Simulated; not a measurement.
# Co4Yb4Ge4, r2SCAN +U: a self-consistent calculation at fixed positions

Program: an electronic-structure code (development build), plane waves with its own PAW datasets. The cell is a known structure type with other elements put in, at an estimated volume. It was generated, and needn't be a real material.

## Input

Lengths are in Å, energies in eV and positions fractional. Keys for the starting density, mixing and convergence are left out.

```yaml
crystal:
  lattice:
    - [5.25443684, 1.93394192, 0.0]
    - [4.05738431, 0.0, -5.27241863]
    - [-1.19705254, 5.80182575, -5.27241863]
  atoms:
    - { symbol: Co, position: [0.298935, 0.507595, 0.900355], spin: 3.0 }
    - { symbol: Co, position: [0.798935, 0.007595, 0.400355], spin: 3.0 }
    - { symbol: Co, position: [0.201065, 0.992405, 0.599645], spin: 3.0 }
    - { symbol: Co, position: [0.701065, 0.492405, 0.099645], spin: 3.0 }
    - { symbol: Yb, position: [0.16075, 0.49789, 0.27975], spin: 1.0 }
    - { symbol: Yb, position: [0.66075, 0.99789, 0.77975], spin: 1.0 }
    - { symbol: Yb, position: [0.33925, 0.00211, 0.22025], spin: 1.0 }
    - { symbol: Yb, position: [0.83925, 0.50211, 0.72025], spin: 1.0 }
    - { symbol: Ge, position: [0.232455, 0.882815, 0.922515] }
    - { symbol: Ge, position: [0.732455, 0.382815, 0.422515] }
    - { symbol: Ge, position: [0.267545, 0.617185, 0.577485] }
    - { symbol: Ge, position: [0.767545, 0.117185, 0.077485] }
kpoints:
  mp_grid: { grid: [4, 4, 3], shift: [0.0, 0.0, 0.0] }
magnetization:
  spin_polarized: true
scf:
  occupations: { method: fermi_dirac }
hamiltonian:
  pseudopotentials: { kind: paw }
  xc: r2scan
  hubbard:
    projectors: all-electron-ortho-atomic
    sites: [{ species: Yb, l: f, u_eff: 4.76 }]
basis:
  ecutwfc: 500
```

## Result

- Free energy: -92963.0952 eV per cell, -7746.9246 eV per atom (its zero depends on the PAW datasets)
- Energy extrapolated to zero smearing: -92962.9659 eV per cell
- Valence electrons: 220
- k-points at the start of the run: 26
- Spin: collinear

Electrons near each atom are the smooth valence density's integral over a sphere (radii in Å: Co 1.39, Yb 1.40, Ge 1.40). The spheres may overlap, only waves up to 11 Å⁻¹ are summed, and the values aren't ionic charges. The spin moments are the program's own, from other spheres that don't overlap.

| Atom | Electrons | Spin moment, μB |
|---|---|---|
| Co 1 | 16.71 | 1.30 |
| Co 2 | 16.71 | 1.30 |
| Co 3 | 16.71 | 1.30 |
| Co 4 | 16.71 | 1.30 |
| Yb 5 | 22.17 | -0.03 |
| Yb 6 | 22.17 | -0.03 |
| Yb 7 | 22.17 | -0.03 |
| Yb 8 | 22.17 | -0.03 |
| Ge 9 | 13.33 | -0.02 |
| Ge 10 | 13.33 | -0.02 |
| Ge 11 | 13.33 | -0.02 |
| Ge 12 | 13.33 | -0.02 |

Long-wave Fourier components of the smooth valence density, as its integral over the cell times exp(-iG·r), in electrons:

| h k l | d, Å | Re | Im |
|---|---|---|---|
| 0 1 1 | 5.272 | -20.3 | 0.00 |
| 1 1 0 | 5.124 | 12.5 | 0.00 |
| 1 0 -1 | 4.164 | -6.47 | 0.00 |
| 0 0 2 | 3.508 | -26.0 | 0.00 |
| 1 0 1 | 3.508 | -26.0 | 0.00 |
| 0 1 -1 | 3.344 | 12.2 | 0.00 |
| 1 1 2 | 3.344 | 12.2 | 0.00 |
| 1 2 1 | 3.325 | -16.5 | 0.00 |
| 0 2 2 | 2.636 | -66.2 | 0.00 |
| 1 -1 0 | 2.626 | -40.7 | 0.00 |
| 0 1 3 | 2.626 | -40.7 | 0.00 |
| 1 -1 -2 | 2.589 | 58.4 | 0.00 |
| 1 1 -2 | 2.589 | 90.5 | 0.00 |
| 2 1 1 | 2.589 | 90.6 | 0.00 |

This state isn't known to be the ground state.
